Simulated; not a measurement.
# C2H6, PBE: a self-consistent calculation at fixed positions

Program: an electronic-structure code (development build), plane waves with its own PAW datasets. The system is an isolated atom, molecule or cluster in a periodic box.

## Input

Lengths are in Å, energies in eV and positions fractional. Keys for the starting density, mixing and convergence are left out.

```yaml
crystal:
  lattice:
    - [14.15139, 0.0, 0.0]
    - [0.0, 14.144985, 0.0]
    - [0.0, 0.0, 14.182208]
  atoms:
    - { symbol: C, position: [0.465851956, 0.473900012, 0.470609487] }
    - { symbol: C, position: [0.537367743, 0.533356328, 0.537225266] }
    - { symbol: H, position: [0.399971643, 0.496467784, 0.472057864] }
    - { symbol: H, position: [0.491502862, 0.479568658, 0.399102492] }
    - { symbol: H, position: [0.470814325, 0.400152731, 0.495403543] }
    - { symbol: H, position: [0.600028357, 0.498159611, 0.54171233] }
    - { symbol: H, position: [0.545201676, 0.599847269, 0.509536329] }
    - { symbol: H, position: [0.499467771, 0.533454903, 0.600897508] }
kpoints:
  mp_grid: { grid: [1, 1, 1], shift: [0.0, 0.0, 0.0] }
magnetization:
  spin_polarized: false
scf:
  occupations: { method: fixed }
  lower_state_search: "off"
hamiltonian:
  pseudopotentials: { kind: paw }
  xc: pbe
basis:
  ecutwfc: 420
```

## Result

- Free energy: -598.1781 eV per cell, -74.7723 eV per atom (its zero depends on the PAW datasets)
- Valence electrons: 14
- k-points at the start of the run: 1
- Spin: not polarised

Electrons near each atom are the smooth valence density's integral over a sphere (radii in Å: C 1.06, H 0.66). The spheres may overlap, only waves up to 11 Å⁻¹ are summed, and the values aren't ionic charges.

| Atom | Electrons |
|---|---|
| C 1 | 4.64 |
| C 2 | 4.72 |
| H 3 | 1.02 |
| H 4 | 0.89 |
| H 5 | 0.86 |
| H 6 | 0.97 |
| H 7 | 0.96 |
| H 8 | 0.93 |

Long-wave Fourier components of the smooth valence density, as its integral over the cell times exp(-iG·r), in electrons:

| h k l | d, Å | Re | Im |
|---|---|---|---|
| 0 0 1 | 14.182 | -13.1 | 0.30 |
| 1 0 0 | 14.151 | -13.1 | 0.12 |
| 0 1 0 | 14.145 | -13.2 | 0.22 |
| 1 0 1 | 10.017 | 11.5 | -0.37 |
| 1 0 -1 | 10.017 | 12.9 | 0.17 |
| 0 1 1 | 10.015 | 11.7 | -0.46 |
| 0 1 -1 | 10.015 | 12.8 | 0.08 |
| 1 1 0 | 10.004 | 11.7 | -0.29 |
| 1 -1 0 | 10.004 | 12.9 | 0.11 |
| 1 1 1 | 8.175 | -9.70 | 0.47 |
| 1 1 -1 | 8.175 | -12.1 | 0.03 |
| 1 -1 1 | 8.175 | -11.9 | 0.17 |
| 1 -1 -1 | 8.175 | -12.1 | -0.35 |
| 0 0 2 | 7.091 | 10.7 | -0.52 |

This state isn't known to be the ground state.
